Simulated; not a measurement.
# Mn2Pd2, a composed functional: a self-consistent calculation at fixed positions

Program: an electronic-structure code (development build), plane waves with its own PAW datasets. The cell is a known structure type with other elements put in, then strained and with its atoms displaced. It was generated, and needn't be a real material.

## Input

Lengths are in Å, energies in eV and positions fractional. Keys for the starting density, mixing and convergence are left out.

```yaml
crystal:
  lattice:
    - [3.843837, 0.005697, 0.001616]
    - [0.005697, 3.7897, -0.000626]
    - [0.001527, -0.000592, 3.628766]
  atoms:
    - { symbol: Mn, position: [0.953767, 0.573426, 0.526384], spin: 4.5 }
    - { symbol: Mn, position: [0.48693, 0.9891, 0.464078], spin: -4.5 }
    - { symbol: Pd, position: [0.972222, 0.972062, 0.00638], spin: 1.0 }
    - { symbol: Pd, position: [0.550011, 0.547563, 0.998537], spin: -1.0 }
kpoints:
  mp_grid: { grid: [3, 3, 3], shift: [0, 0, 0] }
magnetization:
  spin_polarized: true
scf:
  occupations: { method: fermi_dirac }
hamiltonian:
  pseudopotentials: { kind: paw }
  xc: { preset: r2scan0, exx: 0.066 }
basis:
  ecutwfc: 500
```

## Result

The hybrid ran on the mesh above. Its free energy and density were then corrected to a 5×5×5 mesh, by adding the change that an r2SCAN run showed between the two meshes.

- Free energy: -21777.6765 eV per cell, -5444.4191 eV per atom (its zero depends on the PAW datasets)
- Valence electrons: 66
- k-points at the start of the run: 14
- Spin: collinear
- Total spin moment of the cell: about 0.0 μB

Electrons near each atom are the smooth valence density's integral over a sphere (radii in Å: Mn 1.40, Pd 1.40). The spheres may overlap, only waves up to 11 Å⁻¹ are summed, and the values aren't ionic charges. The spin moments are the program's own, from other spheres that don't overlap.

| Atom | Electrons | Spin moment, μB |
|---|---|---|
| Mn 1 | 14.91 | 3.65 |
| Mn 2 | 14.65 | -3.77 |
| Pd 3 | 17.95 | 0.05 |
| Pd 4 | 17.96 | 0.01 |

Long-wave Fourier components of the smooth valence density, as its integral over the cell times exp(-iG·r), in electrons:

| h k l | d, Å | Re | Im |
|---|---|---|---|
| 1 0 0 | 3.844 | 0.02 | 9.05 |
| 0 1 0 | 3.790 | 1.59 | 12.4 |
| 0 0 1 | 3.629 | 4.09 | -1.09 |
| 1 1 0 | 2.703 | -0.37 | -2.29 |
| 1 -1 0 | 2.695 | 4.58 | -6.92 |
| 1 0 1 | 2.640 | 0.01 | 6.20 |
| 1 0 -1 | 2.638 | 1.17 | -0.05 |
| 0 1 -1 | 2.621 | -0.05 | 4.05 |
| 0 1 1 | 2.620 | -1.06 | -3.99 |
| 1 1 1 | 2.168 | 29.8 | -1.88 |
| 1 1 -1 | 2.167 | 30.5 | -2.32 |
| 1 -1 1 | 2.164 | 31.1 | 6.00 |
| 1 -1 -1 | 2.163 | 29.2 | 4.82 |
| 2 0 0 | 1.922 | 25.2 | 3.43 |

This state isn't known to be the ground state.
